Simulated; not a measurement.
# S2KNi2Ba2PdO3, r2SCAN: a self-consistent calculation at fixed positions

Program: an electronic-structure code (development build), plane waves with its own PAW datasets. The cell is a stack of two films. It was generated, and needn't be a real material.

## Input

Lengths are in Å, energies in eV and positions fractional. Keys for the starting density, mixing and convergence are left out.

```yaml
crystal:
  lattice:
    - [3.704801, 0.02459, 0.016514]
    - [0.025376, 3.901619, 0.013978]
    - [0.060742, 0.049819, 13.937127]
  atoms:
    - { symbol: S, position: [0.938017, 0.752537, 0.391276], spin: 0.0 }
    - { symbol: S, position: [0.937112, 0.731107, 0.147973], spin: 0.0 }
    - { symbol: K, position: [0.43737, 0.25472, 0.255243], spin: 0.0 }
    - { symbol: Ni, position: [0.920516, 0.270039, 0.042503], spin: 2.0 }
    - { symbol: Ni, position: [0.466755, 0.7751, 0.041638], spin: 2.0 }
    - { symbol: Ba, position: [0.210768, 0.91539, 0.576202], spin: 0.0 }
    - { symbol: Ba, position: [0.25501, 0.903168, 0.86592], spin: 0.0 }
    - { symbol: Pd, position: [0.747806, 0.429366, 0.708774], spin: 1.0 }
    - { symbol: O, position: [0.731615, 0.976764, 0.710298], spin: 0.0 }
    - { symbol: O, position: [0.798354, 0.394044, 0.861234], spin: 0.0 }
    - { symbol: O, position: [0.701883, 0.419123, 0.567756], spin: 0.0 }
kpoints:
  mp_grid: { grid: [5, 5, 2], shift: [0.5, 0.5, 0.5] }
magnetization:
  spin_polarized: true
scf:
  occupations: { method: gaussian, width: 0.0227 }
hamiltonian:
  pseudopotentials: { kind: paw }
  xc: r2scan
basis:
  ecutwfc: 500
```

## Result

- Free energy: -35667.7151 eV per cell, -3242.5196 eV per atom (its zero depends on the PAW datasets)
- Energy extrapolated to zero smearing: -35667.7146 eV per cell
- Valence electrons: 113
- k-points at the start of the run: 25
- Spin: collinear
- Total spin moment of the cell: about 2.9 μB

Electrons near each atom are the smooth valence density's integral over a sphere (radii in Å: S 1.32, K 1.40, Ni 1.38, Ba 1.40, Pd 1.40, O 0.95). The spheres may overlap, only waves up to 11 Å⁻¹ are summed, and the values aren't ionic charges. The spin moments are the program's own, from other spheres that don't overlap.

| Atom | Electrons | Spin moment, μB |
|---|---|---|
| S 1 | 5.06 | 0.80 |
| S 2 | 5.37 | 0.12 |
| K 3 | 7.87 | 0.01 |
| Ni 4 | 17.34 | 0.93 |
| Ni 5 | 17.55 | 0.68 |
| Ba 6 | 7.49 | 0.00 |
| Ba 7 | 7.50 | -0.01 |
| Pd 8 | 17.94 | 0.10 |
| O 9 | 5.82 | 0.08 |
| O 10 | 5.63 | 0.03 |
| O 11 | 5.63 | 0.12 |

Long-wave Fourier components of the smooth valence density, as its integral over the cell times exp(-iG·r), in electrons:

| h k l | d, Å | Re | Im |
|---|---|---|---|
| 0 0 1 | 13.937 | 23.2 | 14.9 |
| 0 0 2 | 6.968 | 8.29 | -24.5 |
| 0 0 3 | 4.646 | 22.7 | -18.0 |
| 0 1 0 | 3.901 | -7.33 | -4.10 |
| 0 1 1 | 3.764 | 6.49 | -5.81 |
| 0 1 -1 | 3.750 | -1.65 | 7.09 |
| 1 0 0 | 3.704 | -0.29 | 22.9 |
| 1 0 1 | 3.588 | -17.3 | 0.21 |
| 1 0 -1 | 3.572 | 16.2 | -2.65 |
| 0 0 4 | 3.484 | 12.1 | -19.6 |
| 0 1 2 | 3.414 | 4.35 | 12.8 |
| 0 1 -2 | 3.394 | 7.72 | 5.97 |
| 1 0 2 | 3.283 | 13.5 | -6.84 |
| 1 0 -2 | 3.259 | -6.61 | -11.3 |

This state isn't known to be the ground state.
